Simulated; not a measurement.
# Mo2As4, PBE: a self-consistent calculation at fixed positions

Program: an electronic-structure code (development build), plane waves with its own PAW datasets. The cell is strained, with displaced atoms. It was generated, and needn't be a real material.

## Input

Lengths are in Å, energies in eV and positions fractional. Keys for the starting density, mixing and convergence are left out.

```yaml
crystal:
  lattice:
    - [-0.062098, 3.301178, 0.206089]
    - [4.699117, -1.735898, -0.252762]
    - [-0.58173, 1.244584, -6.826306]
  atoms:
    - { symbol: Mo, position: [0.917449, 0.425195, 0.677614] }
    - { symbol: Mo, position: [0.210694, 0.657865, 0.270862] }
    - { symbol: As, position: [0.12108, 0.266571, 0.939922] }
    - { symbol: As, position: [0.952692, 0.816636, 0.043706] }
    - { symbol: As, position: [0.615502, 0.776349, 0.634868] }
    - { symbol: As, position: [0.450463, 0.202697, 0.350744] }
kpoints:
  mp_grid: { grid: [6, 4, 3], shift: [0.5, 0.5, 0.0] }
magnetization:
  spin_polarized: false
scf:
  occupations: { method: fermi_dirac }
  lower_state_search: "off"
hamiltonian:
  pseudopotentials: { kind: paw }
  xc: pbe
basis:
  ecutwfc: 420
```

## Result

- Free energy: -29335.0751 eV per cell, -4889.1792 eV per atom (its zero depends on the PAW datasets)
- Energy extrapolated to zero smearing: -29335.0281 eV per cell
- Valence electrons: 88
- k-points at the start of the run: 36
- Spin: not polarised

Electrons near each atom are the smooth valence density's integral over a sphere (radii in Å: Mo 1.40, As 1.40). The spheres may overlap, only waves up to 11 Å⁻¹ are summed, and the values aren't ionic charges.

| Atom | Electrons |
|---|---|
| Mo 1 | 12.93 |
| Mo 2 | 12.83 |
| As 3 | 14.35 |
| As 4 | 14.52 |
| As 5 | 14.33 |
| As 6 | 14.03 |

Long-wave Fourier components of the smooth valence density, as its integral over the cell times exp(-iG·r), in electrons:

| h k l | d, Å | Re | Im |
|---|---|---|---|
| 0 0 1 | 6.905 | 1.69 | -0.59 |
| 0 1 0 | 4.662 | -6.03 | 3.55 |
| 0 1 -1 | 3.958 | 2.99 | 4.93 |
| 0 1 1 | 3.775 | 5.91 | -6.11 |
| 0 0 2 | 3.452 | -1.34 | -3.39 |
| 1 -1 0 | 3.129 | 2.94 | 1.04 |
| 1 0 0 | 3.065 | 8.63 | -4.17 |
| 1 -1 1 | 2.999 | -3.89 | 4.90 |
| 1 0 1 | 2.903 | 8.45 | -0.61 |
| 0 1 -2 | 2.845 | -16.0 | -4.27 |
| 1 -1 -1 | 2.721 | 27.4 | -4.09 |
| 1 0 -1 | 2.710 | 35.4 | -12.1 |
| 0 1 2 | 2.709 | 33.6 | 0.71 |
| 1 -1 2 | 2.483 | 24.2 | -1.09 |

This state isn't known to be the ground state.
